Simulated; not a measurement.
# S8CuFeCr4, a composed functional: a self-consistent calculation at fixed positions

Program: an electronic-structure code (development build), plane waves with its own PAW datasets. The cell is strained, with displaced atoms. It was generated, and needn't be a real material.

## Input

Lengths are in Å, energies in eV and positions fractional. Keys for the starting density, mixing and convergence are left out.

```yaml
crystal:
  lattice:
    - [0.040792, 4.996796, 4.985315]
    - [4.982625, 0.067047, 4.95906]
    - [4.997559, 4.985475, 0.052114]
  atoms:
    - { symbol: S, position: [0.608821, 0.619527, 0.597027] }
    - { symbol: S, position: [0.15285, 0.625788, 0.620728] }
    - { symbol: S, position: [0.623732, 0.613296, 0.147706] }
    - { symbol: S, position: [0.620954, 0.148264, 0.616526] }
    - { symbol: S, position: [0.148426, 0.122215, 0.12896] }
    - { symbol: S, position: [0.599321, 0.117428, 0.139787] }
    - { symbol: S, position: [0.135346, 0.125153, 0.602662] }
    - { symbol: S, position: [0.121306, 0.61171, 0.129449] }
    - { symbol: Cu, position: [0.758211, 0.749328, 0.737854] }
    - { symbol: Fe, position: [0.009765, 0.005379, 0.992236] }
    - { symbol: Cr, position: [0.372015, 0.375495, 0.377611] }
    - { symbol: Cr, position: [0.888847, 0.369678, 0.364188] }
    - { symbol: Cr, position: [0.37181, 0.374577, 0.873096] }
    - { symbol: Cr, position: [0.363417, 0.88142, 0.379858] }
kpoints:
  mp_grid: { grid: [3, 3, 3], shift: [0.0, 0.0, 0.5] }
magnetization:
  spin_polarized: false
scf:
  occupations: { method: fermi_dirac, width: 0.0737 }
  lower_state_search: "off"
hamiltonian:
  pseudopotentials: { kind: paw }
  xc:
    exchange: { pbe: { weight: 1.0, kappa: 1.001, mu: 0.2416 } }
    correlation: lyp
basis:
  ecutwfc: 420
```

## Result

- Free energy: -31955.0339 eV per cell, -2282.5024 eV per atom (its zero depends on the PAW datasets)
- Energy extrapolated to zero smearing: -31954.8360 eV per cell
- Valence electrons: 139
- k-points at the start of the run: 14
- Spin: not polarised

Electrons near each atom are the smooth valence density's integral over a sphere (radii in Å: S 1.32, Cu 1.40, Fe 1.40, Cr 1.40). The spheres may overlap, only waves up to 11 Å⁻¹ are summed, and the values aren't ionic charges.

| Atom | Electrons |
|---|---|
| S 1 | 5.47 |
| S 2 | 5.51 |
| S 3 | 5.41 |
| S 4 | 5.45 |
| S 5 | 5.54 |
| S 6 | 5.43 |
| S 7 | 5.53 |
| S 8 | 5.47 |
| Cu 9 | 18.66 |
| Fe 10 | 15.80 |
| Cr 11 | 13.33 |
| Cr 12 | 13.50 |
| Cr 13 | 13.49 |
| Cr 14 | 13.72 |

Long-wave Fourier components of the smooth valence density, as its integral over the cell times exp(-iG·r), in electrons:

| h k l | d, Å | Re | Im |
|---|---|---|---|
| 1 1 1 | 5.786 | -6.53 | 2.12 |
| 1 0 0 | 5.723 | -2.70 | -4.68 |
| 0 0 1 | 5.706 | -6.50 | -1.63 |
| 0 1 0 | 5.683 | -3.36 | -1.86 |
| 0 1 1 | 4.969 | -4.02 | -1.16 |
| 1 0 1 | 4.957 | -2.05 | -0.46 |
| 1 1 0 | 4.946 | -3.79 | -0.62 |
| 1 1 2 | 3.529 | 28.3 | 0.68 |
| 2 1 1 | 3.529 | 28.4 | 0.07 |
| 1 2 1 | 3.514 | 28.0 | 0.65 |
| 1 0 -1 | 3.497 | 27.8 | -0.97 |
| 1 -1 0 | 3.490 | 27.8 | -1.69 |
| 0 1 -1 | 3.474 | 27.7 | -2.07 |
| 2 1 2 | 3.013 | 23.7 | 27.8 |

This state isn't known to be the ground state.
